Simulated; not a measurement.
# AlTiCu2, PBE0: a self-consistent calculation at fixed positions

Program: an electronic-structure code (development build), plane waves with its own PAW datasets. The cell is strained, with displaced atoms. It was generated, and needn't be a real material.

## Input

Lengths are in Å, energies in eV and positions fractional. Keys for the starting density, mixing and convergence are left out.

```yaml
crystal:
  lattice:
    - [-0.003725, 2.994234, 2.990609]
    - [2.988788, -0.005903, 2.992787]
    - [2.990586, 2.998211, -0.007702]
  atoms:
    - { symbol: Al, position: [0.996553, 0.98255, 0.020799] }
    - { symbol: Ti, position: [0.519039, 0.50134, 0.456626] }
    - { symbol: Cu, position: [0.249809, 0.246136, 0.254466] }
    - { symbol: Cu, position: [0.742454, 0.733242, 0.769217] }
kpoints:
  mp_grid: { grid: [3, 3, 3], shift: [0, 0, 0] }
magnetization:
  spin_polarized: false
scf:
  occupations: { method: methfessel_paxton, width: 0.0297 }
hamiltonian:
  pseudopotentials: { kind: paw }
  xc: pbe0
basis:
  ecutwfc: 420
```

## Result

The hybrid ran on the mesh above. Its free energy and density were then corrected to a 5×5×5 mesh, by adding the change that a PBE run showed between the two meshes.

- Free energy: -16286.8010 eV per cell, -4071.7002 eV per atom (its zero depends on the PAW datasets)
- Valence electrons: 53
- k-points at the start of the run: 14
- Spin: not polarised

Electrons near each atom are the smooth valence density's integral over a sphere (radii in Å: Al 1.40, Ti 1.40, Cu 1.40). The spheres may overlap, only waves up to 11 Å⁻¹ are summed, and the values aren't ionic charges.

| Atom | Electrons |
|---|---|
| Al 1 | 2.44 |
| Ti 2 | 11.00 |
| Cu 3 | 18.96 |
| Cu 4 | 18.97 |

Long-wave Fourier components of the smooth valence density, as the integral over the cell of the density times exp(-iG·r), in electrons:

| h k l | d, Å | Re | Im |
|---|---|---|---|
| 0 0 1 | 3.464 | -5.43 | -2.44 |
| 0 1 0 | 3.461 | -8.42 | 0.09 |
| 1 0 0 | 3.458 | -7.82 | 0.98 |
| 1 1 1 | 3.452 | -6.54 | -1.16 |
| 1 0 1 | 2.999 | -21.6 | 2.53 |
| 1 1 0 | 2.995 | -21.4 | -3.47 |
| 0 1 1 | 2.991 | -21.7 | 2.18 |
| 0 1 -1 | 2.123 | 28.3 | 1.87 |
| 1 -1 0 | 2.119 | 28.7 | -1.51 |
| 1 0 -1 | 2.119 | 28.2 | 0.40 |
| 1 1 2 | 2.117 | 28.2 | 0.63 |
| 2 1 1 | 2.116 | 28.7 | 1.05 |
| 1 2 1 | 2.115 | 28.6 | 2.56 |
| 1 -1 1 | 1.810 | -2.96 | -0.79 |

This state isn't known to be the ground state.
